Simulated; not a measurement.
# Ni3In3Gd3, r2SCAN: a self-consistent calculation at fixed positions

Program: an electronic-structure code (development build), plane waves with its own PAW datasets. The cell is a known structure type with other elements put in, at an estimated volume. It was generated, and needn't be a real material.

## Input

Lengths are in Å, energies in eV and positions fractional. Keys for the starting density, mixing and convergence are left out.

```yaml
crystal:
  lattice:
    - [7.428327, 0.0, 0.0]
    - [-3.714164, 6.433122, 0.0]
    - [0.0, 0.0, 3.899426]
  atoms:
    - { symbol: Ni, position: [0.3333, 0.6667, 0.0] }
    - { symbol: Ni, position: [0.6667, 0.3333, 0.0] }
    - { symbol: Ni, position: [0.0, 0.0, 0.5] }
    - { symbol: In, position: [0.245, 0.0, 0.0] }
    - { symbol: In, position: [0.755, 0.755, 0.0] }
    - { symbol: In, position: [0.0, 0.245, 0.0] }
    - { symbol: Gd, position: [0.585, 0.0, 0.5] }
    - { symbol: Gd, position: [0.415, 0.415, 0.5] }
    - { symbol: Gd, position: [0.0, 0.585, 0.5] }
kpoints:
  mp_grid: { grid: [3, 3, 5], shift: [0.0, 0.0, 0.5] }
magnetization:
  spin_polarized: false
scf:
  occupations: { method: fermi_dirac }
  lower_state_search: standard
hamiltonian:
  pseudopotentials: { kind: paw }
  xc: r2scan
basis:
  ecutwfc: 500
```

## Result

- Free energy: -62390.3268 eV per cell, -6932.2585 eV per atom (its zero depends on the PAW datasets)
- Energy extrapolated to zero smearing: -62390.0852 eV per cell
- Valence electrons: 147
- k-points at the start of the run: 23 (the crystal's symmetry wasn't imposed)
- Spin: not polarised

Electrons near each atom are the smooth valence density's integral over a sphere (radii in Å: Ni 1.38, In 1.40, Gd 1.40). The spheres may overlap, only waves up to 11 Å⁻¹ are summed, and the values aren't ionic charges.

| Atom | Electrons |
|---|---|
| Ni 1 | 17.54 |
| Ni 2 | 17.54 |
| Ni 3 | 17.68 |
| In 4 | 11.62 |
| In 5 | 11.63 |
| In 6 | 11.62 |
| Gd 7 | 15.85 |
| Gd 8 | 15.86 |
| Gd 9 | 15.85 |

Long-wave Fourier components of the smooth valence density, as its integral over the cell times exp(-iG·r), in electrons:

| h k l | d, Å | Re | Im |
|---|---|---|---|
| 0 1 0 | 6.433 | 0.78 | 0.00 |
| 1 -1 0 | 6.433 | 0.77 | 0.00 |
| 1 0 0 | 6.433 | 0.78 | 0.00 |
| 0 0 1 | 3.899 | 4.80 | 0.00 |
| 1 -2 0 | 3.714 | 21.2 | 6.02 |
| 1 1 0 | 3.714 | 21.2 | 6.02 |
| 2 -1 0 | 3.714 | 21.2 | -6.02 |
| 0 1 1 | 3.335 | -11.7 | 0.00 |
| 0 1 -1 | 3.335 | -11.7 | 0.00 |
| 1 -1 1 | 3.335 | -11.7 | 0.00 |
| 1 -1 -1 | 3.335 | -11.7 | 0.00 |
| 1 0 1 | 3.335 | -11.7 | 0.00 |
| 1 0 -1 | 3.335 | -11.7 | 0.00 |
| 0 2 0 | 3.217 | 13.8 | 0.00 |

This state isn't known to be the ground state.
